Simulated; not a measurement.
# Ta4Se5Te3Ga, a composed functional: a self-consistent calculation at fixed positions

Program: an electronic-structure code (development build), plane waves with its own PAW datasets. The cell is a crystal's, with a point defect. It was generated, and needn't be a real material.

## Input

Lengths are in Å, energies in eV and positions fractional. Keys for the starting density, mixing and convergence are left out.

```yaml
crystal:
  lattice:
    - [-0.033819, 5.38303, 5.412254]
    - [5.36017, 0.018188, 5.360247]
    - [5.31391, 5.284762, 0.064449]
  atoms:
    - { symbol: Ta, position: [0.591285, 0.581304, 0.605477] }
    - { symbol: Ta, position: [0.191589, 0.593004, 0.611] }
    - { symbol: Ta, position: [0.595143, 0.589175, 0.213743] }
    - { symbol: Ta, position: [0.606308, 0.201289, 0.593383] }
    - { symbol: Se, position: [0.873352, 0.859763, 0.844407] }
    - { symbol: Te, position: [0.399112, 0.883886, 0.859427] }
    - { symbol: Te, position: [0.868636, 0.861158, 0.405358] }
    - { symbol: Te, position: [0.865404, 0.411317, 0.865179] }
    - { symbol: Se, position: [0.352251, 0.370334, 0.375288] }
    - { symbol: Se, position: [0.916359, 0.353595, 0.366286] }
    - { symbol: Se, position: [0.369726, 0.359477, 0.89488] }
    - { symbol: Se, position: [0.365154, 0.890101, 0.3738] }
    - { symbol: Ga, position: [0.984425, 0.99733, 0.011694] }
kpoints:
  mp_grid: { grid: [3, 3, 3], shift: [0.5, 0.0, 0.0] }
magnetization:
  spin_polarized: false
scf:
  occupations: { method: fermi_dirac }
  lower_state_search: "off"
hamiltonian:
  pseudopotentials: { kind: paw }
  xc: { exchange: rpw86, correlation: lda }
basis:
  ecutwfc: 420
```

## Result

- Free energy: -93188.0737 eV per cell, -7168.3134 eV per atom (its zero depends on the PAW datasets)
- Energy extrapolated to zero smearing: -93187.9889 eV per cell
- Valence electrons: 193
- k-points at the start of the run: 14
- Spin: not polarised

Electrons near each atom are the smooth valence density's integral over a sphere (radii in Å: Ta 1.40, Se 1.40, Te 1.40, Ga 1.40). The spheres may overlap, only waves up to 11 Å⁻¹ are summed, and the values aren't ionic charges.

| Atom | Electrons |
|---|---|
| Ta 1 | 11.37 |
| Ta 2 | 11.37 |
| Ta 3 | 11.29 |
| Ta 4 | 11.35 |
| Se 5 | 15.14 |
| Te 6 | 14.34 |
| Te 7 | 14.40 |
| Te 8 | 14.39 |
| Se 9 | 15.29 |
| Se 10 | 15.22 |
| Se 11 | 15.39 |
| Se 12 | 15.29 |
| Ga 13 | 12.27 |

Long-wave Fourier components of the smooth valence density, as its integral over the cell times exp(-iG·r), in electrons:

| h k l | d, Å | Re | Im |
|---|---|---|---|
| 1 0 0 | 6.242 | -9.18 | 6.66 |
| 1 1 1 | 6.189 | -16.7 | -10.2 |
| 0 1 0 | 6.161 | -12.7 | 6.52 |
| 0 0 1 | 6.090 | -15.7 | 11.0 |
| 0 1 1 | 5.354 | 11.7 | -0.09 |
| 1 1 0 | 5.353 | 11.5 | 3.19 |
| 1 0 1 | 5.323 | 10.7 | 0.78 |
| 2 1 1 | 3.817 | 14.9 | -0.88 |
| 1 -1 0 | 3.804 | 15.6 | -0.15 |
| 1 2 1 | 3.790 | 15.2 | -1.13 |
| 1 0 -1 | 3.780 | 15.3 | 2.47 |
| 1 1 2 | 3.747 | 15.0 | -5.21 |
| 0 1 -1 | 3.734 | 16.3 | -0.41 |
| 2 1 0 | 3.248 | 12.6 | 13.3 |

This state isn't known to be the ground state.
